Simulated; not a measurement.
# Cs2La2Cd2Se6, a composed functional: a self-consistent calculation at fixed positions

Program: an electronic-structure code (development build), plane waves with its own PAW datasets. The cell is a known structure type with other elements put in, then strained and with its atoms displaced. It was generated, and needn't be a real material.

## Input

Lengths are in Å, energies in eV and positions fractional. Keys for the starting density, mixing and convergence are left out.

```yaml
crystal:
  lattice:
    - [4.344333, -0.021669, -0.02886]
    - [2.212604, -8.141171, -0.068045]
    - [0.075626, -0.075285, -11.352752]
  atoms:
    - { symbol: Cs, position: [0.749554, 0.507723, 0.256266] }
    - { symbol: Cs, position: [0.268874, 0.482024, 0.753833] }
    - { symbol: La, position: [0.004369, 0.995576, 0.511179] }
    - { symbol: La, position: [0.944996, 0.053064, 0.001967] }
    - { symbol: Cd, position: [0.476389, 0.073917, 0.245944] }
    - { symbol: Cd, position: [0.504551, 0.94838, 0.745411] }
    - { symbol: Se, position: [0.42078, 0.220847, 0.465946] }
    - { symbol: Se, position: [0.584958, 0.755341, 0.959797] }
    - { symbol: Se, position: [0.65966, 0.721221, 0.52352] }
    - { symbol: Se, position: [0.381898, 0.245377, 0.057174] }
    - { symbol: Se, position: [0.022381, 0.896742, 0.266389] }
    - { symbol: Se, position: [0.957744, 0.112384, 0.751958] }
kpoints:
  mp_grid: { grid: [4, 3, 2], shift: [0.5, 0.5, 0.0] }
magnetization:
  spin_polarized: false
scf:
  occupations: { method: gaussian, width: 0.0909 }
  lower_state_search: "off"
hamiltonian:
  pseudopotentials: { kind: paw }
  xc: { exchange: b88, correlation: pbe }
basis:
  ecutwfc: 420
```

## Result

- Free energy: -73379.8954 eV per cell, -6114.9913 eV per atom (its zero depends on the PAW datasets)
- Energy extrapolated to zero smearing: -73379.8954 eV per cell
- Valence electrons: 176
- k-points at the start of the run: 12
- Spin: not polarised

Electrons near each atom are the smooth valence density's integral over a sphere (radii in Å: Cs 1.40, La 1.40, Cd 1.40, Se 1.40). The spheres may overlap, only waves up to 11 Å⁻¹ are summed, and the values aren't ionic charges.

| Atom | Electrons |
|---|---|
| Cs 1 | 6.69 |
| Cs 2 | 6.69 |
| La 3 | 8.24 |
| La 4 | 8.27 |
| Cd 5 | 18.86 |
| Cd 6 | 18.78 |
| Se 7 | 15.08 |
| Se 8 | 14.91 |
| Se 9 | 14.93 |
| Se 10 | 15.25 |
| Se 11 | 15.14 |
| Se 12 | 15.25 |

Long-wave Fourier components of the smooth valence density, as its integral over the cell times exp(-iG·r), in electrons:

| h k l | d, Å | Re | Im |
|---|---|---|---|
| 0 0 1 | 11.351 | -2.59 | -1.94 |
| 0 1 0 | 8.130 | 62.1 | -6.13 |
| 0 1 1 | 6.651 | -9.21 | -4.10 |
| 0 1 -1 | 6.569 | 8.00 | -4.01 |
| 0 0 2 | 5.676 | -9.92 | 0.16 |
| 0 1 2 | 4.683 | -34.3 | 4.29 |
| 0 1 -2 | 4.625 | -19.1 | 2.83 |
| 1 1 0 | 4.207 | -29.0 | 0.81 |
| 1 0 0 | 4.186 | -34.2 | 4.26 |
| 0 2 0 | 4.065 | -2.18 | -15.3 |
| 1 1 1 | 3.966 | 22.2 | -0.38 |
| 1 0 1 | 3.940 | -9.25 | -3.17 |
| 1 1 -1 | 3.924 | -19.8 | -5.64 |
| 1 0 -1 | 3.916 | 3.07 | -5.77 |

This state isn't known to be the ground state.
